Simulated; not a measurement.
# Hg2Tl4S8, PBE: a self-consistent calculation at fixed positions

Program: an electronic-structure code (development build), plane waves with its own PAW datasets. The cell is a known structure type with other elements put in, then strained and with its atoms displaced. It was generated, and needn't be a real material.

## Input

Lengths are in Å, energies in eV and positions fractional. Keys for the starting density, mixing and convergence are left out.

```yaml
crystal:
  lattice:
    - [0.048402, 3.968552, 0.01575]
    - [7.107857, -1.899812, -0.222301]
    - [-0.064905, 1.931006, -12.669171]
  atoms:
    - { symbol: Hg, position: [0.996486, 0.993185, 0.004288] }
    - { symbol: Hg, position: [0.979831, 0.487864, 0.504635] }
    - { symbol: Tl, position: [0.233392, 0.08631, 0.623084] }
    - { symbol: Tl, position: [0.782037, 0.899701, 0.367688] }
    - { symbol: Tl, position: [0.33374, 0.569954, 0.862825] }
    - { symbol: Tl, position: [0.642136, 0.436584, 0.141639] }
    - { symbol: S, position: [0.665872, 0.30082, 0.93236] }
    - { symbol: S, position: [0.295445, 0.690896, 0.06451] }
    - { symbol: S, position: [0.012773, 0.833154, 0.832364] }
    - { symbol: S, position: [0.999383, 0.176897, 0.172344] }
    - { symbol: S, position: [0.636165, 0.831346, 0.567671] }
    - { symbol: S, position: [0.376572, 0.171316, 0.430208] }
    - { symbol: S, position: [0.856503, 0.354439, 0.674794] }
    - { symbol: S, position: [0.14949, 0.64092, 0.325868] }
kpoints:
  mp_grid: { grid: [5, 3, 2], shift: [0.5, 0.0, 0.0] }
magnetization:
  spin_polarized: false
scf:
  occupations: { method: fermi_dirac }
  lower_state_search: "off"
hamiltonian:
  pseudopotentials: { kind: paw }
  xc: pbe
basis:
  ecutwfc: 420
```

## Result

- Free energy: -80619.0867 eV per cell, -5758.5062 eV per atom (its zero depends on the PAW datasets)
- Energy extrapolated to zero smearing: -80619.0235 eV per cell
- Valence electrons: 140
- k-points at the start of the run: 16
- Spin: not polarised

Electrons near each atom are the smooth valence density's integral over a sphere (radii in Å: Hg 1.40, Tl 1.40, S 1.32). The spheres may overlap, only waves up to 11 Å⁻¹ are summed, and the values aren't ionic charges.

| Atom | Electrons |
|---|---|
| Hg 1 | 18.48 |
| Hg 2 | 18.58 |
| Tl 3 | 11.18 |
| Tl 4 | 11.16 |
| Tl 5 | 11.14 |
| Tl 6 | 11.13 |
| S 7 | 5.09 |
| S 8 | 5.14 |
| S 9 | 5.17 |
| S 10 | 5.15 |
| S 11 | 5.19 |
| S 12 | 5.19 |
| S 13 | 5.22 |
| S 14 | 5.17 |

Long-wave Fourier components of the smooth valence density, as its integral over the cell times exp(-iG·r), in electrons:

| h k l | d, Å | Re | Im |
|---|---|---|---|
| 0 0 1 | 12.674 | -1.01 | -0.71 |
| 0 1 0 | 7.132 | -1.87 | 0.24 |
| 0 0 2 | 6.337 | 32.9 | -1.50 |
| 0 1 1 | 6.278 | 8.72 | 1.90 |
| 0 1 -1 | 6.155 | 6.14 | 2.46 |
| 0 1 2 | 4.793 | -14.2 | -0.66 |
| 0 1 -2 | 4.684 | 22.8 | -0.52 |
| 0 0 3 | 4.224 | -2.03 | 2.27 |
| 1 0 0 | 3.804 | 25.9 | 0.82 |
| 1 0 1 | 3.802 | 8.52 | -2.25 |
| 1 -1 0 | 3.765 | 7.26 | -2.14 |
| 1 -1 1 | 3.749 | 22.2 | -1.78 |
| 0 1 3 | 3.672 | 45.3 | 1.19 |
| 0 1 -3 | 3.598 | 39.3 | 4.01 |

This state isn't known to be the ground state.
